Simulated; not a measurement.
# CH3, B3LYP: a self-consistent calculation at fixed positions

Program: an electronic-structure code (development build), plane waves with its own PAW datasets. The system is an isolated atom, molecule or cluster in a periodic box.

## Input

Lengths are in Å, energies in eV and positions fractional. Keys for the starting density, mixing and convergence are left out.

```yaml
crystal:
  lattice:
    - [10.393405, 0.0, 0.0]
    - [0.0, 9.788819, 0.0]
    - [0.0, 0.0, 10.153933]
  atoms:
    - { symbol: C, position: [0.530510618, 0.468287799, 0.512244219], spin: 1.0 }
    - { symbol: H, position: [0.569647993, 0.493883615, 0.420152301] }
    - { symbol: H, position: [0.548251286, 0.551776513, 0.579847699] }
    - { symbol: H, position: [0.430352007, 0.448223487, 0.506306827] }
kpoints:
  mp_grid: { grid: [1, 1, 1], shift: [0, 0, 0] }
magnetization:
  spin_polarized: true
scf:
  occupations: { method: fermi_dirac }
hamiltonian:
  pseudopotentials: { kind: paw }
  xc: b3lyp
basis:
  ecutwfc: 420
```

## Result

- Free energy: -298.9411 eV per cell, -74.7353 eV per atom (its zero depends on the PAW datasets)
- Valence electrons: 7
- k-points at the start of the run: 1
- Spin: collinear
- Total spin moment of the cell: about 1.0 μB

Electrons near each atom are the smooth valence density's integral over a sphere (radii in Å: C 1.06, H 0.66). The spheres may overlap, only waves up to 11 Å⁻¹ are summed, and the values aren't ionic charges. The spin moments are the program's own, from other spheres that don't overlap.

| Atom | Electrons | Spin moment, μB |
|---|---|---|
| C 1 | 4.26 | 0.17 |
| H 2 | 0.93 | 0.00 |
| H 3 | 0.88 | 0.00 |
| H 4 | 0.91 | 0.00 |

Long-wave Fourier components of the smooth valence density, as its integral over the cell times exp(-iG·r), in electrons:

| h k l | d, Å | Re | Im |
|---|---|---|---|
| 1 0 0 | 10.393 | -6.41 | 1.04 |
| 0 0 1 | 10.154 | -6.45 | 0.35 |
| 0 1 0 | 9.789 | -6.48 | -0.84 |
| 1 0 1 | 7.263 | 5.92 | -1.26 |
| 1 0 -1 | 7.263 | 5.92 | -0.57 |
| 1 1 0 | 7.126 | 5.92 | -0.21 |
| 1 -1 0 | 7.126 | 5.97 | -1.74 |
| 0 1 1 | 7.047 | 5.91 | 0.51 |
| 0 1 -1 | 7.047 | 6.05 | 1.12 |
| 1 1 1 | 5.833 | -5.41 | 0.38 |
| 1 1 -1 | 5.833 | -5.52 | -0.15 |
| 1 -1 1 | 5.833 | -5.59 | 1.94 |
| 1 -1 -1 | 5.833 | -5.44 | 1.27 |
| 2 0 0 | 5.197 | 4.92 | -1.75 |

This state isn't known to be the ground state.
